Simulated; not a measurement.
# Li2Ca2Nd2, PBE: a self-consistent calculation at fixed positions

Program: an electronic-structure code (development build), plane waves with its own PAW datasets. The cell is a known structure type with other elements put in, at an estimated volume. It was generated, and needn't be a real material.

## Input

Lengths are in Å, energies in eV and positions fractional. Keys for the starting density, mixing and convergence are left out.

```yaml
crystal:
  lattice:
    - [0.0, 5.47064329, 0.0]
    - [5.47064329, 0.0, 0.0]
    - [5.47064329, 5.47064329, -11.5164298]
  atoms:
    - { symbol: Li, position: [0.0, 0.0, 0.0] }
    - { symbol: Li, position: [0.0, 0.0, 0.5] }
    - { symbol: Ca, position: [0.25, 0.75, 0.25] }
    - { symbol: Ca, position: [0.25, 0.75, 0.75] }
    - { symbol: Nd, position: [0.5, 0.5, 0.0] }
    - { symbol: Nd, position: [0.5, 0.5, 0.5] }
kpoints:
  mp_grid: { grid: [4, 4, 2], shift: [0.0, 0.0, 0.5] }
magnetization:
  spin_polarized: true
scf:
  occupations: { method: fermi_dirac }
hamiltonian:
  pseudopotentials: { kind: paw }
  xc: pbe
basis:
  ecutwfc: 420
```

## Result

- Free energy: -18701.3430 eV per cell, -3116.8905 eV per atom (its zero depends on the PAW datasets)
- Energy extrapolated to zero smearing: -18701.0939 eV per cell
- Valence electrons: 54
- k-points at the start of the run: 16 (the crystal's symmetry wasn't imposed)
- Spin: collinear
- Total spin moment of the cell: about 0.0 μB

Electrons near each atom are the smooth valence density's integral over a sphere (radii in Å: Li 1.40, Ca 1.40, Nd 1.40). The spheres may overlap, only waves up to 11 Å⁻¹ are summed, and the values aren't ionic charges. The spin moments are the program's own, from other spheres that don't overlap.

| Atom | Electrons | Spin moment, μB |
|---|---|---|
| Li 1 | 2.33 | 0.10 |
| Li 2 | 2.33 | -0.10 |
| Ca 3 | 8.26 | 0.00 |
| Ca 4 | 8.26 | 0.00 |
| Nd 5 | 11.48 | 3.98 |
| Nd 6 | 11.48 | -3.98 |

Long-wave Fourier components of the smooth valence density, as its integral over the cell times exp(-iG·r), in electrons:

| h k l | d, Å | Re | Im |
|---|---|---|---|
| 0 0 2 | 5.758 | 10.6 | 0.00 |
| 0 1 0 | 4.941 | -15.4 | 15.0 |
| 0 1 2 | 4.941 | -15.4 | -15.0 |
| 1 0 0 | 4.941 | -15.4 | -15.0 |
| 1 0 2 | 4.941 | -15.4 | 15.0 |
| 1 1 2 | 3.868 | 7.67 | 0.00 |
| 1 -1 0 | 3.868 | 7.66 | 0.00 |
| 1 1 0 | 3.211 | 29.6 | 0.00 |
| 1 1 4 | 3.211 | 29.6 | 0.00 |
| 1 -1 2 | 3.211 | 29.6 | 0.00 |
| 1 -1 -2 | 3.211 | 29.6 | 0.00 |
| 0 1 4 | 3.142 | -10.5 | 11.2 |
| 0 1 -2 | 3.142 | -10.5 | -11.2 |
| 1 0 4 | 3.142 | -10.5 | -11.2 |

This state isn't known to be the ground state. An open f shell has many self-consistent states, and a run often ends in a higher one.
